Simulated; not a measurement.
# GeCs2F6, r2SCAN: a self-consistent calculation at fixed positions

Program: an electronic-structure code (development build), plane waves with its own PAW datasets. The cell is strained, with displaced atoms. It was generated, and needn't be a real material.

## Input

Lengths are in Å, energies in eV and positions fractional. Keys for the starting density, mixing and convergence are left out.

```yaml
crystal:
  lattice:
    - [-0.012503, 4.452319, 4.417294]
    - [4.557629, 0.029582, 4.37521]
    - [4.526923, 4.379528, 0.060288]
  atoms:
    - { symbol: Ge, position: [0.980918, 0.019458, 0.003031] }
    - { symbol: Cs, position: [0.259122, 0.248229, 0.237486] }
    - { symbol: Cs, position: [0.749987, 0.749298, 0.717183] }
    - { symbol: F, position: [0.792328, 0.200174, 0.206699] }
    - { symbol: F, position: [0.204545, 0.808532, 0.177753] }
    - { symbol: F, position: [0.204631, 0.791679, 0.792976] }
    - { symbol: F, position: [0.80351, 0.188144, 0.786915] }
    - { symbol: F, position: [0.17449, 0.207226, 0.808881] }
    - { symbol: F, position: [0.793263, 0.818186, 0.19658] }
kpoints:
  mp_grid: { grid: [4, 4, 4], shift: [0.0, 0.0, 0.5] }
magnetization:
  spin_polarized: false
scf:
  occupations: { method: fermi_dirac }
  lower_state_search: "off"
hamiltonian:
  pseudopotentials: { kind: paw }
  xc: r2scan
basis:
  ecutwfc: 500
```

## Result

- Free energy: -20542.2243 eV per cell, -2282.4694 eV per atom (its zero depends on the PAW datasets)
- Energy extrapolated to zero smearing: -20542.2243 eV per cell
- Valence electrons: 74
- k-points at the start of the run: 32
- Spin: not polarised

Electrons near each atom are the smooth valence density's integral over a sphere (radii in Å: Ge 1.40, Cs 1.40, F 0.96). The spheres may overlap, only waves up to 11 Å⁻¹ are summed, and the values aren't ionic charges.

| Atom | Electrons |
|---|---|
| Ge 1 | 16.28 |
| Cs 2 | 6.69 |
| Cs 3 | 6.70 |
| F 4 | 6.81 |
| F 5 | 6.81 |
| F 6 | 6.74 |
| F 7 | 6.81 |
| F 8 | 6.87 |
| F 9 | 6.84 |

Long-wave Fourier components of the smooth valence density, as the integral over the cell of the density times exp(-iG·r), in electrons:

| h k l | d, Å | Re | Im |
|---|---|---|---|
| 1 0 0 | 5.173 | 23.6 | 1.73 |
| 1 1 1 | 5.154 | 24.6 | 0.44 |
| 0 1 0 | 5.105 | 24.5 | -1.52 |
| 0 0 1 | 5.059 | 23.2 | 0.14 |
| 0 1 1 | 4.548 | 15.0 | -3.13 |
| 1 0 1 | 4.400 | 16.1 | 0.28 |
| 1 1 0 | 4.365 | 16.6 | 0.24 |
| 1 -1 0 | 3.178 | 8.83 | 4.58 |
| 1 2 1 | 3.156 | 9.25 | 0.73 |
| 1 1 2 | 3.147 | 8.53 | -1.10 |
| 1 0 -1 | 3.143 | 9.11 | -2.40 |
| 2 1 1 | 3.136 | 9.67 | 0.52 |
| 0 1 -1 | 3.063 | 9.97 | -0.16 |
| 1 -1 -1 | 2.734 | 8.04 | 2.75 |

This state isn't known to be the ground state.
